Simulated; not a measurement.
# K2Br2F8, r2SCAN: a self-consistent calculation at fixed positions

Program: an electronic-structure code (development build), plane waves with its own PAW datasets. The cell is strained, with displaced atoms. It was generated, and needn't be a real material.

## Input

Lengths are in Å, energies in eV and positions fractional. Keys for the starting density, mixing and convergence are left out.

```yaml
crystal:
  lattice:
    - [0.252322, 6.24675, 0.138024]
    - [6.09789, 0.252322, -0.102893]
    - [3.267625, 3.125429, -5.751426]
  atoms:
    - { symbol: K, position: [0.989898, 0.020569, 0.997043] }
    - { symbol: K, position: [0.493717, 0.489792, 0.014433] }
    - { symbol: Br, position: [0.759183, 0.250189, 0.510747] }
    - { symbol: Br, position: [0.241827, 0.733089, 0.521229] }
    - { symbol: F, position: [0.792222, 0.315499, 0.711088] }
    - { symbol: F, position: [0.314755, 0.48155, 0.709368] }
    - { symbol: F, position: [0.487654, 0.011066, 0.690436] }
    - { symbol: F, position: [0.973981, 0.838422, 0.699132] }
    - { symbol: F, position: [0.693768, 0.502552, 0.281923] }
    - { symbol: F, position: [0.191803, 0.691588, 0.29702] }
    - { symbol: F, position: [0.972514, 0.19137, 0.318854] }
    - { symbol: F, position: [0.502306, 0.99667, 0.305831] }
kpoints:
  mp_grid: { grid: [3, 4, 3], shift: [0.5, 0.0, 0.0] }
magnetization:
  spin_polarized: false
scf:
  occupations: { method: fermi_dirac }
  lower_state_search: "off"
hamiltonian:
  pseudopotentials: { kind: paw }
  xc: r2scan
basis:
  ecutwfc: 500
```

## Result

- Free energy: -15134.8614 eV per cell, -1261.2384 eV per atom (its zero depends on the PAW datasets)
- Energy extrapolated to zero smearing: -15134.7177 eV per cell
- Valence electrons: 88
- k-points at the start of the run: 19
- Spin: not polarised

Electrons near each atom are the smooth valence density's integral over a sphere (radii in Å: K 1.40, Br 1.40, F 0.96). The spheres may overlap, only waves up to 11 Å⁻¹ are summed, and the values aren't ionic charges.

| Atom | Electrons |
|---|---|
| K 1 | 7.80 |
| K 2 | 7.80 |
| Br 3 | 7.93 |
| Br 4 | 7.21 |
| F 5 | 6.77 |
| F 6 | 6.80 |
| F 7 | 6.72 |
| F 8 | 6.69 |
| F 9 | 6.75 |
| F 10 | 6.72 |
| F 11 | 6.86 |
| F 12 | 6.73 |

Long-wave Fourier components of the smooth valence density, as its integral over the cell times exp(-iG·r), in electrons:

| h k l | d, Å | Re | Im |
|---|---|---|---|
| 0 0 1 | 5.762 | -11.7 | 0.76 |
| 1 0 0 | 5.586 | -0.49 | 2.32 |
| 0 1 1 | 5.458 | 0.05 | 1.15 |
| 1 0 1 | 5.376 | 0.00 | 0.60 |
| 0 1 0 | 5.300 | 0.37 | -2.51 |
| 1 1 1 | 4.542 | -10.5 | -0.55 |
| 1 -1 0 | 4.181 | -9.65 | 0.79 |
| 1 1 0 | 3.579 | 24.2 | 1.26 |
| 1 1 2 | 3.555 | 20.2 | -1.22 |
| 1 -1 -1 | 3.476 | 21.3 | -2.57 |
| 1 0 -1 | 3.338 | -0.95 | -0.29 |
| 0 1 2 | 3.301 | 2.49 | 0.43 |
| 1 -1 1 | 3.298 | 22.0 | 2.26 |
| 1 0 2 | 3.204 | 1.49 | 1.04 |

This state isn't known to be the ground state.
